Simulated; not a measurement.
# Cl4Se4Nb2, r2SCAN: a self-consistent calculation at fixed positions

Program: an electronic-structure code (development build), plane waves with its own PAW datasets. The cell is strained, with displaced atoms. It was generated, and needn't be a real material.

## Input

Lengths are in Å, energies in eV and positions fractional. Keys for the starting density, mixing and convergence are left out.

```yaml
crystal:
  lattice:
    - [6.466121, -0.050058, -0.030423]
    - [-3.273735, 5.969345, 0.043915]
    - [-2.73715, 1.91201, 6.443485]
  atoms:
    - { symbol: Cl, position: [0.580555, 0.353749, 0.211349] }
    - { symbol: Cl, position: [0.429015, 0.645464, 0.778869] }
    - { symbol: Se, position: [0.917084, 0.098312, 0.66432] }
    - { symbol: Se, position: [0.084976, 0.901766, 0.322352] }
    - { symbol: Cl, position: [0.172525, 0.507397, 0.229253] }
    - { symbol: Cl, position: [0.847362, 0.494702, 0.775079] }
    - { symbol: Se, position: [0.259722, 0.045389, 0.85228] }
    - { symbol: Se, position: [0.744519, 0.954029, 0.14607] }
    - { symbol: Nb, position: [0.140596, 0.257142, 0.999049] }
    - { symbol: Nb, position: [0.873424, 0.7385, 0.003307] }
kpoints:
  mp_grid: { grid: [4, 3, 3], shift: [0.0, 0.0, 0.0] }
magnetization:
  spin_polarized: false
scf:
  occupations: { method: fermi_dirac }
  lower_state_search: "off"
hamiltonian:
  pseudopotentials: { kind: paw }
  xc: r2scan
basis:
  ecutwfc: 500
```

## Result

- Free energy: -35384.7862 eV per cell, -3538.4786 eV per atom (its zero depends on the PAW datasets)
- Energy extrapolated to zero smearing: -35384.7857 eV per cell
- Valence electrons: 118
- k-points at the start of the run: 19
- Spin: not polarised

Electrons near each atom are the smooth valence density's integral over a sphere (radii in Å: Cl 1.28, Se 1.40, Nb 1.40). The spheres may overlap, only waves up to 11 Å⁻¹ are summed, and the values aren't ionic charges.

| Atom | Electrons |
|---|---|
| Cl 1 | 6.27 |
| Cl 2 | 6.25 |
| Se 3 | 15.15 |
| Se 4 | 15.25 |
| Cl 5 | 6.21 |
| Cl 6 | 6.22 |
| Se 7 | 15.20 |
| Se 8 | 15.20 |
| Nb 9 | 11.23 |
| Nb 10 | 11.23 |

Long-wave Fourier components of the smooth valence density, as its integral over the cell times exp(-iG·r), in electrons:

| h k l | d, Å | Re | Im |
|---|---|---|---|
| 0 0 1 | 6.421 | 29.8 | -0.57 |
| 0 1 0 | 5.694 | 30.2 | 0.10 |
| 1 0 0 | 5.499 | 32.5 | -0.82 |
| 1 -1 -1 | 5.365 | 14.8 | -1.45 |
| 1 -1 0 | 5.064 | 27.7 | -0.69 |
| 0 1 1 | 5.037 | 13.5 | -0.03 |
| 1 0 -1 | 4.740 | -5.56 | -0.15 |
| 1 0 1 | 3.776 | 4.74 | -0.95 |
| 0 1 -1 | 3.759 | -9.99 | 0.69 |
| 1 -1 -2 | 3.558 | -31.2 | 1.97 |
| 1 -2 -1 | 3.397 | 4.89 | -0.10 |
| 1 1 0 | 3.355 | 7.53 | 0.35 |
| 1 -1 1 | 3.302 | 7.18 | -2.11 |
| 2 -1 -1 | 3.224 | 5.28 | -0.65 |

This state isn't known to be the ground state.
